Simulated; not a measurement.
# MgC6O6, a composed functional: a self-consistent calculation at fixed positions

Program: an electronic-structure code (development build), plane waves with its own PAW datasets. The system is an isolated atom, molecule or cluster in a periodic box.

## Input

Lengths are in Å, energies in eV and positions fractional. Keys for the starting density, mixing and convergence are left out.

```yaml
crystal:
  lattice:
    - [15.955941, 0.0, 0.0]
    - [0.0, 15.955941, 0.0]
    - [0.0, 0.0, 15.955941]
  atoms:
    - { symbol: Mg, position: [0.5, 0.5, 0.5] }
    - { symbol: C, position: [0.624589893, 0.5, 0.5] }
    - { symbol: O, position: [0.69666336, 0.5, 0.5] }
    - { symbol: C, position: [0.5, 0.624589893, 0.5] }
    - { symbol: O, position: [0.5, 0.69666336, 0.5] }
    - { symbol: C, position: [0.375410107, 0.5, 0.5] }
    - { symbol: O, position: [0.30333664, 0.5, 0.5] }
    - { symbol: C, position: [0.5, 0.375410107, 0.5] }
    - { symbol: O, position: [0.5, 0.30333664, 0.5] }
    - { symbol: C, position: [0.5, 0.5, 0.624589893] }
    - { symbol: O, position: [0.5, 0.5, 0.69666336] }
    - { symbol: C, position: [0.5, 0.5, 0.375410107] }
    - { symbol: O, position: [0.5, 0.5, 0.30333664] }
kpoints:
  mp_grid: { grid: [1, 1, 1], shift: [0.0, 0.0, 0.0] }
magnetization:
  spin_polarized: false
scf:
  occupations: { method: fermi_dirac }
  lower_state_search: "off"
hamiltonian:
  pseudopotentials: { kind: paw }
  xc: { exchange: r2scan, correlation: pbe }
basis:
  ecutwfc: 500
```

## Result

- Free energy: -6835.5042 eV per cell, -525.8080 eV per atom (its zero depends on the PAW datasets)
- Energy extrapolated to zero smearing: -6835.3132 eV per cell
- Valence electrons: 70
- k-points at the start of the run: 1
- Spin: not polarised

Electrons near each atom are the smooth valence density's integral over a sphere (radii in Å: Mg 1.40, C 1.06, O 0.95). The spheres may overlap, only waves up to 11 Å⁻¹ are summed, and the values aren't ionic charges.

| Atom | Electrons |
|---|---|
| Mg 1 | 10.65 |
| C 2 | 4.80 |
| O 3 | 6.00 |
| C 4 | 4.80 |
| O 5 | 6.00 |
| C 6 | 4.80 |
| O 7 | 6.00 |
| C 8 | 4.80 |
| O 9 | 6.00 |
| C 10 | 4.80 |
| O 11 | 6.00 |
| C 12 | 4.80 |
| O 13 | 6.00 |

Long-wave Fourier components of the smooth valence density, as its integral over the cell times exp(-iG·r), in electrons:

| h k l | d, Å | Re | Im |
|---|---|---|---|
| 0 0 1 | 15.956 | -58.6 | 0.00 |
| 0 1 0 | 15.956 | -58.6 | 0.00 |
| 1 0 0 | 15.956 | -58.6 | 0.00 |
| 0 1 1 | 11.283 | 47.4 | 0.00 |
| 0 1 -1 | 11.283 | 47.4 | 0.00 |
| 1 0 1 | 11.283 | 47.4 | 0.00 |
| 1 0 -1 | 11.283 | 47.4 | 0.00 |
| 1 1 0 | 11.283 | 47.4 | 0.00 |
| 1 -1 0 | 11.283 | 47.4 | 0.00 |
| 1 1 1 | 9.212 | -36.7 | 0.00 |
| 1 1 -1 | 9.212 | -36.7 | 0.00 |
| 1 -1 1 | 9.212 | -36.7 | 0.00 |
| 1 -1 -1 | 9.212 | -36.7 | 0.00 |
| 0 0 2 | 7.978 | 37.9 | 0.00 |

This state isn't known to be the ground state.
